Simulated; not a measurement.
# Se4Si4, PBE with spin-orbit coupling: a self-consistent calculation at fixed positions

Program: an electronic-structure code (development build), plane waves with its own PAW datasets. The cell is a known structure type with other elements put in, at an estimated volume. It was generated, and needn't be a real material.

## Input

Lengths are in Å, energies in eV and positions fractional. Keys for the starting density, mixing and convergence are left out.

```yaml
crystal:
  lattice:
    - [1.827431, 3.1652, 0.0]
    - [-1.827431, 3.1652, 0.0]
    - [0.0, 0.0, 15.544148]
  atoms:
    - { symbol: Se, position: [0.6667, 0.6666, 0.15] }
    - { symbol: Se, position: [0.6666, 0.6667, 0.85] }
    - { symbol: Si, position: [0.3333, 0.3334, 0.425] }
    - { symbol: Si, position: [0.3334, 0.3333, 0.575] }
    - { symbol: Si, position: [0.0, 0.0, 0.075] }
    - { symbol: Si, position: [0.0, 0.0, 0.925] }
    - { symbol: Se, position: [0.0, 0.0, 0.35] }
    - { symbol: Se, position: [0.0, 0.0, 0.65] }
kpoints:
  mp_grid: { grid: [6, 6, 2], shift: [0.0, 0.0, 0.5] }
magnetization:
  noncollinear: true
  spin_orbit: true
scf:
  occupations: { method: fermi_dirac }
hamiltonian:
  pseudopotentials: { kind: paw_fr }
  xc: pbe
basis:
  ecutwfc: 420
```

## Result

- Free energy: -24418.7208 eV per cell, -3052.3401 eV per atom (its zero depends on the PAW datasets)
- Energy extrapolated to zero smearing: -24418.6273 eV per cell
- Valence electrons: 80
- k-points at the start of the run: 21
- Spin: spinor wavefunctions, with every site's spin moment under 0.01 μB

Electrons near each atom are the smooth valence density's integral over a sphere (radii in Å: Se 1.40, Si 1.40). The spheres may overlap, only waves up to 11 Å⁻¹ are summed, and the values aren't ionic charges.

| Atom | Electrons |
|---|---|
| Se 1 | 15.09 |
| Se 2 | 15.09 |
| Si 3 | 3.41 |
| Si 4 | 3.41 |
| Si 5 | 3.40 |
| Si 6 | 3.40 |
| Se 7 | 15.09 |
| Se 8 | 15.09 |

Long-wave Fourier components of the smooth valence density, as its integral over the cell times exp(-iG·r), in electrons:

| h k l | d, Å | Re | Im |
|---|---|---|---|
| 0 0 2 | 7.772 | -10.7 | 0.00 |
| 0 0 4 | 3.886 | -42.2 | 0.00 |
| 0 1 0 | 3.165 | 12.4 | 17.4 |
| 1 0 0 | 3.165 | 12.4 | 17.4 |
| 1 1 0 | 3.165 | 12.4 | -17.4 |
| 0 1 1 | 3.102 | -16.5 | 13.0 |
| 0 1 -1 | 3.102 | -16.5 | 13.0 |
| 1 0 1 | 3.102 | -16.5 | 13.0 |
| 1 0 -1 | 3.102 | -16.5 | 13.0 |
| 1 1 1 | 3.102 | -16.5 | -13.0 |
| 1 1 -1 | 3.102 | -16.5 | -13.0 |
| 0 1 2 | 2.931 | -2.76 | -6.72 |
| 0 1 -2 | 2.931 | -2.75 | -6.73 |
| 1 0 2 | 2.931 | -2.75 | -6.73 |

This state isn't known to be the ground state.
